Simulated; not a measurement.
# Ba2H2I2, PBE: a self-consistent calculation at fixed positions

Program: an electronic-structure code (development build), plane waves with its own PAW datasets. The cell is strained, with displaced atoms. It was generated, and needn't be a real material.

## Input

Lengths are in Å, energies in eV and positions fractional. Keys for the starting density, mixing and convergence are left out.

```yaml
crystal:
  lattice:
    - [4.713705, -0.014625, 0.014251]
    - [-0.014625, 4.647026, -0.003215]
    - [0.023222, -0.005238, 7.836733]
  atoms:
    - { symbol: Ba, position: [0.988483, 0.475715, 0.177154] }
    - { symbol: Ba, position: [0.511743, 0.002605, 0.814653] }
    - { symbol: H, position: [0.986071, 0.015039, 0.983791] }
    - { symbol: H, position: [0.523646, 0.523086, 0.998979] }
    - { symbol: I, position: [0.991523, 0.499233, 0.697344] }
    - { symbol: I, position: [0.471406, 0.999353, 0.315703] }
kpoints:
  mp_grid: { grid: [4, 4, 3], shift: [0.0, 0.0, 0.0] }
magnetization:
  spin_polarized: false
scf:
  occupations: { method: fermi_dirac }
  lower_state_search: "off"
hamiltonian:
  pseudopotentials: { kind: paw }
  xc: pbe
basis:
  ecutwfc: 420
```

## Result

- Free energy: -26963.7334 eV per cell, -4493.9556 eV per atom (its zero depends on the PAW datasets)
- Energy extrapolated to zero smearing: -26963.7334 eV per cell
- Valence electrons: 56
- k-points at the start of the run: 26
- Spin: not polarised

Electrons near each atom are the smooth valence density's integral over a sphere (radii in Å: Ba 1.40, H 0.66, I 1.40). The spheres may overlap, only waves up to 11 Å⁻¹ are summed, and the values aren't ionic charges.

| Atom | Electrons |
|---|---|
| Ba 1 | 7.35 |
| Ba 2 | 7.36 |
| H 3 | 0.63 |
| H 4 | 0.63 |
| I 5 | 15.17 |
| I 6 | 15.16 |

Long-wave Fourier components of the smooth valence density, as its integral over the cell times exp(-iG·r), in electrons:

| h k l | d, Å | Re | Im |
|---|---|---|---|
| 0 0 1 | 7.837 | -2.36 | 0.77 |
| 1 0 0 | 4.714 | 0.20 | -0.57 |
| 0 1 0 | 4.647 | 0.08 | -0.98 |
| 1 0 1 | 4.050 | -1.60 | 15.0 |
| 1 0 -1 | 4.029 | 3.84 | -12.5 |
| 0 1 -1 | 3.999 | -0.65 | 13.5 |
| 0 1 1 | 3.995 | -1.68 | -14.1 |
| 0 0 2 | 3.918 | -22.7 | 1.34 |
| 1 -1 0 | 3.320 | -28.1 | -1.76 |
| 1 1 0 | 3.299 | -27.9 | -3.42 |
| 1 -1 1 | 3.062 | 4.99 | 0.79 |
| 1 -1 -1 | 3.051 | 7.22 | 1.68 |
| 1 1 1 | 3.044 | 3.97 | -0.03 |
| 1 1 -1 | 3.037 | 8.22 | 0.98 |

This state isn't known to be the ground state.
